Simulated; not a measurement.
# Sn4Ca12O4F, a composed functional: a self-consistent calculation at fixed positions

Program: an electronic-structure code (development build), plane waves with its own PAW datasets. The cell is a crystal's, with a point defect. It was generated, and needn't be a real material.

## Input

Lengths are in Å, energies in eV and positions fractional. Keys for the starting density, mixing and convergence are left out.

```yaml
crystal:
  lattice:
    - [10.129653, -0.006508, -0.204666]
    - [-0.006508, 9.789429, -0.220187]
    - [-0.102333, -0.110094, 5.150558]
  atoms:
    - { symbol: Sn, position: [0.245215, 0.247025, 0.515781] }
    - { symbol: Sn, position: [0.239482, 0.758101, 0.509129] }
    - { symbol: Sn, position: [0.739131, 0.252958, 0.498163] }
    - { symbol: Sn, position: [0.756644, 0.741095, 0.498802] }
    - { symbol: Ca, position: [0.257549, 0.014346, 0.029416] }
    - { symbol: Ca, position: [0.237346, 0.490233, 0.996342] }
    - { symbol: Ca, position: [0.749118, 0.00489, 0.965384] }
    - { symbol: Ca, position: [0.763229, 0.488093, 0.007336] }
    - { symbol: Ca, position: [0.001846, 0.260151, 0.995816] }
    - { symbol: Ca, position: [0.998126, 0.751635, 0.003196] }
    - { symbol: Ca, position: [0.498981, 0.257759, 0.998505] }
    - { symbol: Ca, position: [0.492201, 0.732616, 0.016255] }
    - { symbol: Ca, position: [0.017816, 0.997147, 0.495729] }
    - { symbol: Ca, position: [0.997836, 0.505714, 0.495074] }
    - { symbol: Ca, position: [0.485355, 0.997423, 0.505239] }
    - { symbol: Ca, position: [0.512244, 0.495256, 0.514274] }
    - { symbol: O, position: [0.003413, 0.999643, 0.006796] }
    - { symbol: O, position: [0.004578, 0.488359, 0.008119] }
    - { symbol: O, position: [0.497434, 0.999139, 4.0e-05] }
    - { symbol: O, position: [0.490058, 0.515377, 0.02176] }
    - { symbol: F, position: [0.282205, 0.446532, 0.392555] }
kpoints:
  mp_grid: { grid: [2, 2, 4], shift: [0.5, 0.0, 0.0] }
magnetization:
  spin_polarized: false
scf:
  occupations: { method: fermi_dirac }
  lower_state_search: "off"
hamiltonian:
  pseudopotentials: { kind: paw }
  xc: { exchange: { rpbe: 0.28, b88: 0.72 }, correlation: pbe }
basis:
  ecutwfc: 420
```

## Result

- Free energy: -49127.8535 eV per cell, -2339.4216 eV per atom (its zero depends on the PAW datasets)
- Energy extrapolated to zero smearing: -49127.8048 eV per cell
- Valence electrons: 207
- k-points at the start of the run: 8
- Spin: not polarised

Electrons near each atom are the smooth valence density's integral over a sphere (radii in Å: Sn 1.40, Ca 1.40, O 0.95, F 0.96). The spheres may overlap, only waves up to 11 Å⁻¹ are summed, and the values aren't ionic charges.

| Atom | Electrons |
|---|---|
| Sn 1 | 12.33 |
| Sn 2 | 12.26 |
| Sn 3 | 12.26 |
| Sn 4 | 12.25 |
| Ca 5 | 8.44 |
| Ca 6 | 8.56 |
| Ca 7 | 8.37 |
| Ca 8 | 8.43 |
| Ca 9 | 8.51 |
| Ca 10 | 8.43 |
| Ca 11 | 8.43 |
| Ca 12 | 8.54 |
| Ca 13 | 8.41 |
| Ca 14 | 8.42 |
| Ca 15 | 8.40 |
| Ca 16 | 8.42 |
| O 17 | 5.57 |
| O 18 | 5.64 |
| O 19 | 5.57 |
| O 20 | 5.62 |
| F 21 | 6.76 |

Long-wave Fourier components of the smooth valence density, as its integral over the cell times exp(-iG·r), in electrons:

| h k l | d, Å | Re | Im |
|---|---|---|---|
| 1 0 0 | 10.124 | 0.59 | -9.00 |
| 0 1 0 | 9.783 | -8.37 | -4.05 |
| 1 -1 0 | 7.044 | 2.62 | 0.29 |
| 1 1 0 | 7.026 | -2.00 | 4.03 |
| 0 0 1 | 5.144 | 1.90 | -3.81 |
| 2 0 0 | 5.062 | 1.38 | 0.31 |
| 0 2 0 | 4.891 | 12.1 | 4.47 |
| 1 0 -1 | 4.662 | 5.61 | 3.73 |
| 0 1 -1 | 4.637 | 2.56 | -5.21 |
| 1 0 1 | 4.513 | -3.42 | 4.80 |
| 2 -1 0 | 4.500 | 5.49 | -5.90 |
| 2 1 0 | 4.491 | 1.83 | 2.40 |
| 0 1 1 | 4.473 | 3.13 | 4.12 |
| 1 -2 0 | 4.409 | -5.16 | -8.15 |

This state isn't known to be the ground state.
